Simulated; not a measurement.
# Ba3In2Br2O5, r2SCAN: a self-consistent calculation at fixed positions

Program: an electronic-structure code (development build), plane waves with its own PAW datasets. The cell is a known structure type with other elements put in, at an estimated volume. It was generated, and needn't be a real material.

## Input

Lengths are in Å, energies in eV and positions fractional. Keys for the starting density, mixing and convergence are left out.

```yaml
crystal:
  lattice:
    - [0.0, 4.32554, 0.0]
    - [4.32554, 0.0, 0.0]
    - [2.16277, 2.16277, -12.728273]
  atoms:
    - { symbol: Ba, position: [0.5, 0.5, 0.0] }
    - { symbol: Ba, position: [0.3386, 0.3386, 0.3228] }
    - { symbol: Ba, position: [0.6614, 0.6614, 0.6772] }
    - { symbol: In, position: [0.0822, 0.0822, 0.8356] }
    - { symbol: In, position: [0.9178, 0.9178, 0.1644] }
    - { symbol: Br, position: [0.2053, 0.2053, 0.5894] }
    - { symbol: Br, position: [0.7947, 0.7947, 0.4106] }
    - { symbol: O, position: [0.594, 0.094, 0.812] }
    - { symbol: O, position: [0.094, 0.594, 0.812] }
    - { symbol: O, position: [0.406, 0.906, 0.188] }
    - { symbol: O, position: [0.906, 0.406, 0.188] }
    - { symbol: O, position: [0.0, 0.0, 0.0] }
kpoints:
  mp_grid: { grid: [4, 4, 2], shift: [0.5, 0.5, 0.5] }
magnetization:
  spin_polarized: false
scf:
  occupations: { method: fermi_dirac, width: 0.0246 }
  lower_state_search: "off"
hamiltonian:
  pseudopotentials: { kind: paw }
  xc: r2scan
basis:
  ecutwfc: 500
```

## Result

- Free energy: -37561.3784 eV per cell, -3130.1149 eV per atom (its zero depends on the PAW datasets)
- Energy extrapolated to zero smearing: -37561.3784 eV per cell
- Valence electrons: 100
- k-points at the start of the run: 10
- Spin: not polarised

Electrons near each atom are the smooth valence density's integral over a sphere (radii in Å: Ba 1.40, In 1.40, Br 1.40, O 0.95). The spheres may overlap, only waves up to 11 Å⁻¹ are summed, and the values aren't ionic charges.

| Atom | Electrons |
|---|---|
| Ba 1 | 7.28 |
| Ba 2 | 7.39 |
| Ba 3 | 7.39 |
| In 4 | 11.54 |
| In 5 | 11.54 |
| Br 6 | 6.19 |
| Br 7 | 6.19 |
| O 8 | 5.66 |
| O 9 | 5.66 |
| O 10 | 5.66 |
| O 11 | 5.66 |
| O 12 | 5.69 |

Long-wave Fourier components of the smooth valence density, as its integral over the cell times exp(-iG·r), in electrons:

| h k l | d, Å | Re | Im |
|---|---|---|---|
| 0 0 1 | 12.728 | 17.6 | 0.00 |
| 0 0 2 | 6.364 | -18.0 | 0.00 |
| 0 1 0 | 4.264 | 12.9 | 0.00 |
| 0 1 1 | 4.264 | 12.9 | 0.00 |
| 1 0 0 | 4.264 | 12.9 | 0.00 |
| 1 0 1 | 4.264 | 12.9 | 0.00 |
| 0 0 3 | 4.243 | -15.9 | 0.00 |
| 0 1 2 | 3.854 | 4.41 | 0.00 |
| 0 1 -1 | 3.854 | 4.41 | 0.00 |
| 1 0 2 | 3.854 | 4.41 | 0.00 |
| 1 0 -1 | 3.854 | 4.41 | 0.00 |
| 0 1 3 | 3.296 | -8.87 | 0.00 |
| 0 1 -2 | 3.296 | -8.87 | 0.00 |
| 1 0 3 | 3.296 | -8.87 | 0.00 |

This state isn't known to be the ground state.
